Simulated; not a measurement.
# PLiS4Zn, a composed functional: a self-consistent calculation at fixed positions

Program: an electronic-structure code (development build), plane waves with its own PAW datasets. The cell matches entry 1531663 of the Crystallography Open Database, at 1.031 times its volume per atom.

## Input

Lengths are in Å, energies in eV and positions fractional. Keys for the starting density, mixing and convergence are left out.

```yaml
crystal:
  lattice:
    - [0.0, 5.796276, 0.0]
    - [5.796276, 0.0, 0.0]
    - [2.898138, 2.898138, -4.502266]
  atoms:
    - { symbol: P, position: [0.75, 0.25, 0.5] }
    - { symbol: Li, position: [0.5, 0.5, 0.0] }
    - { symbol: S, position: [0.412, 0.9223, 0.7304] }
    - { symbol: S, position: [0.0777, 0.1424, 0.2696] }
    - { symbol: S, position: [0.8576, 0.3473, 0.7304] }
    - { symbol: S, position: [0.6527, 0.588, 0.2696] }
    - { symbol: Zn, position: [0.0, 0.0, 0.0] }
kpoints:
  mp_grid: { grid: [2, 2, 3], shift: [0, 0, 0] }
magnetization:
  spin_polarized: false
scf:
  occupations: { method: fermi_dirac, width: 0.0447 }
hamiltonian:
  pseudopotentials: { kind: paw }
  xc: { preset: r2scan0, exx: 0.11 }
basis:
  ecutwfc: 500
```

## Result

The hybrid ran on the mesh above. Its free energy and density were then corrected to a 4×4×4 mesh, by adding the change that an r2SCAN run showed between the two meshes.

- Free energy: -7917.6560 eV per cell, -1131.0937 eV per atom (its zero depends on the PAW datasets)
- Valence electrons: 44
- k-points at the start of the run: 8
- Spin: not polarised

Electrons near each atom are the smooth valence density's integral over a sphere (radii in Å: P 1.39, Li 1.40, S 1.32, Zn 1.40). The spheres may overlap, only waves up to 11 Å⁻¹ are summed, and the values aren't ionic charges.

| Atom | Electrons |
|---|---|
| P 1 | 5.45 |
| Li 2 | 2.84 |
| S 3 | 5.48 |
| S 4 | 5.48 |
| S 5 | 5.48 |
| S 6 | 5.48 |
| Zn 7 | 11.34 |

Long-wave Fourier components of the smooth valence density, as its integral over the cell times exp(-iG·r), in electrons:

| h k l | d, Å | Re | Im |
|---|---|---|---|
| 0 1 0 | 4.874 | 8.21 | -5.81 |
| 0 1 1 | 4.874 | 8.21 | 5.81 |
| 1 0 0 | 4.874 | 8.21 | 5.81 |
| 1 0 1 | 4.874 | 8.21 | -5.81 |
| 0 0 1 | 4.502 | 7.07 | 0.00 |
| 1 1 1 | 4.099 | 8.52 | 0.00 |
| 1 -1 0 | 4.099 | 8.52 | 0.00 |
| 1 1 0 | 3.031 | 12.0 | -10.1 |
| 1 1 2 | 3.031 | 12.0 | 10.1 |
| 1 -1 1 | 3.031 | 12.0 | -10.1 |
| 1 -1 -1 | 3.031 | 12.0 | 10.1 |
| 0 2 1 | 2.898 | 2.54 | 0.00 |
| 2 0 1 | 2.898 | 2.54 | 0.00 |
| 0 1 2 | 2.665 | 5.90 | -0.03 |

This state isn't known to be the ground state.
